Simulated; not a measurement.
# Sn2S4N4C4, a composed functional: a self-consistent calculation at fixed positions

Program: an electronic-structure code (development build), plane waves with its own PAW datasets. The cell is a known structure type with other elements put in, at an estimated volume. It was generated, and needn't be a real material.

## Input

Lengths are in Å, energies in eV and positions fractional. Keys for the starting density, mixing and convergence are left out.

```yaml
crystal:
  lattice:
    - [4.755749, 3.23089, 0.0]
    - [4.755749, -3.23089, 0.0]
    - [0.386603, 0.0, -8.095757]
  atoms:
    - { symbol: Sn, position: [0.8898, 0.1102, 0.75] }
    - { symbol: Sn, position: [0.1102, 0.8898, 0.25] }
    - { symbol: S, position: [0.76802, 0.64754, 0.67098] }
    - { symbol: S, position: [0.35246, 0.23198, 0.82902] }
    - { symbol: S, position: [0.23198, 0.35246, 0.32902] }
    - { symbol: S, position: [0.64754, 0.76802, 0.17098] }
    - { symbol: "N", position: [0.2837, 0.8299, 0.5536] }
    - { symbol: "N", position: [0.1701, 0.7163, 0.9464] }
    - { symbol: "N", position: [0.7163, 0.1701, 0.4464] }
    - { symbol: "N", position: [0.8299, 0.2837, 0.0536] }
    - { symbol: C, position: [0.4852, 0.752, 0.6012] }
    - { symbol: C, position: [0.248, 0.5148, 0.8988] }
    - { symbol: C, position: [0.5148, 0.248, 0.3988] }
    - { symbol: C, position: [0.752, 0.4852, 0.1012] }
kpoints:
  mp_grid: { grid: [4, 4, 3], shift: [0.0, 0.0, 0.5] }
magnetization:
  spin_polarized: false
scf:
  occupations: { method: cold, width: 0.031 }
  lower_state_search: "off"
hamiltonian:
  pseudopotentials: { kind: paw }
  xc: { exchange: r2scan, correlation: pbe }
basis:
  ecutwfc: 500
```

## Result

- Free energy: -18243.4529 eV per cell, -1303.1038 eV per atom (its zero depends on the PAW datasets)
- Energy extrapolated to zero smearing: -18243.4529 eV per cell
- Valence electrons: 88
- k-points at the start of the run: 17
- Spin: not polarised

Electrons near each atom are the smooth valence density's integral over a sphere (radii in Å: Sn 1.40, S 1.32, N 1.02, C 1.06). The spheres may overlap, only waves up to 11 Å⁻¹ are summed, and the values aren't ionic charges.

| Atom | Electrons |
|---|---|
| Sn 1 | 11.83 |
| Sn 2 | 11.83 |
| S 3 | 5.69 |
| S 4 | 5.69 |
| S 5 | 5.69 |
| S 6 | 5.69 |
| N 7 | 5.39 |
| N 8 | 5.39 |
| N 9 | 5.39 |
| N 10 | 5.39 |
| C 11 | 4.93 |
| C 12 | 4.93 |
| C 13 | 4.93 |
| C 14 | 4.93 |

Long-wave Fourier components of the smooth valence density, as its integral over the cell times exp(-iG·r), in electrons:

| h k l | d, Å | Re | Im |
|---|---|---|---|
| 0 1 0 | 5.343 | 8.88 | 0.00 |
| 1 0 0 | 5.343 | 8.88 | 0.00 |
| 1 1 0 | 4.750 | 20.6 | 0.00 |
| 0 1 1 | 4.515 | -1.79 | 0.00 |
| 1 0 1 | 4.515 | 1.79 | 0.00 |
| 0 1 -1 | 4.405 | -13.1 | 0.00 |
| 1 0 -1 | 4.405 | 13.1 | 0.00 |
| 0 0 2 | 4.048 | -11.8 | 0.00 |
| 0 1 2 | 3.269 | 1.09 | 0.00 |
| 1 0 2 | 3.269 | 1.09 | 0.00 |
| 1 -1 0 | 3.231 | -2.93 | 0.00 |
| 0 1 -2 | 3.186 | -23.4 | 0.00 |
| 1 0 -2 | 3.186 | -23.4 | 0.00 |
| 1 1 2 | 3.156 | -22.3 | 0.00 |

This state isn't known to be the ground state.
